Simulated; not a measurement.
# SLu, a composed functional: a self-consistent calculation at fixed positions

Program: an electronic-structure code (development build), plane waves with its own PAW datasets. The cell matches entry 1537658 of the Crystallography Open Database, at 0.992 times its volume per atom.

## Input

Lengths are in Å, energies in eV and positions fractional. Keys for the starting density, mixing and convergence are left out.

```yaml
crystal:
  lattice:
    - [0.0, 2.666502, 2.666502]
    - [2.666502, 0.0, 2.666502]
    - [2.666502, 2.666502, 0.0]
  atoms:
    - { symbol: S, position: [0.5, 0.5, 0.5] }
    - { symbol: Lu, position: [0.0, 0.0, 0.0] }
kpoints:
  mp_grid: { grid: [6, 6, 6], shift: [0.0, 0.0, 0.0] }
magnetization:
  spin_polarized: false
scf:
  occupations: { method: fermi_dirac }
  lower_state_search: "off"
hamiltonian:
  pseudopotentials: { kind: paw }
  xc: { exchange: r2scan, correlation: pbesol }
basis:
  ecutwfc: 500
```

## Result

- Free energy: -15668.4055 eV per cell, -7834.2028 eV per atom (its zero depends on the PAW datasets)
- Energy extrapolated to zero smearing: -15668.3985 eV per cell
- Valence electrons: 31
- k-points at the start of the run: 16
- Spin: not polarised

Electrons near each atom are the smooth valence density's integral over a sphere (radii in Å: S 1.32, Lu 1.40). The spheres may overlap, only waves up to 11 Å⁻¹ are summed, and the values aren't ionic charges.

| Atom | Electrons |
|---|---|
| S 1 | 5.68 |
| Lu 2 | 23.04 |

Long-wave Fourier components of the smooth valence density, as its integral over the cell times exp(-iG·r), in electrons:

| h k l | d, Å | Re | Im |
|---|---|---|---|
| 0 0 1 | 3.079 | 14.7 | 0.00 |
| 0 1 0 | 3.079 | 14.7 | 0.00 |
| 1 0 0 | 3.079 | 14.7 | 0.00 |
| 1 1 1 | 3.079 | 14.7 | 0.00 |
| 0 1 1 | 2.667 | 18.1 | 0.00 |
| 1 0 1 | 2.667 | 18.1 | 0.00 |
| 1 1 0 | 2.667 | 18.1 | 0.00 |
| 0 1 -1 | 1.885 | 12.3 | 0.00 |
| 1 0 -1 | 1.885 | 12.3 | 0.00 |
| 1 1 2 | 1.885 | 12.3 | 0.00 |
| 1 2 1 | 1.885 | 12.3 | 0.00 |
| 1 -1 0 | 1.885 | 12.3 | 0.00 |
| 2 1 1 | 1.885 | 12.3 | 0.00 |
| 0 1 2 | 1.608 | 9.53 | 0.00 |

This state isn't known to be the ground state.
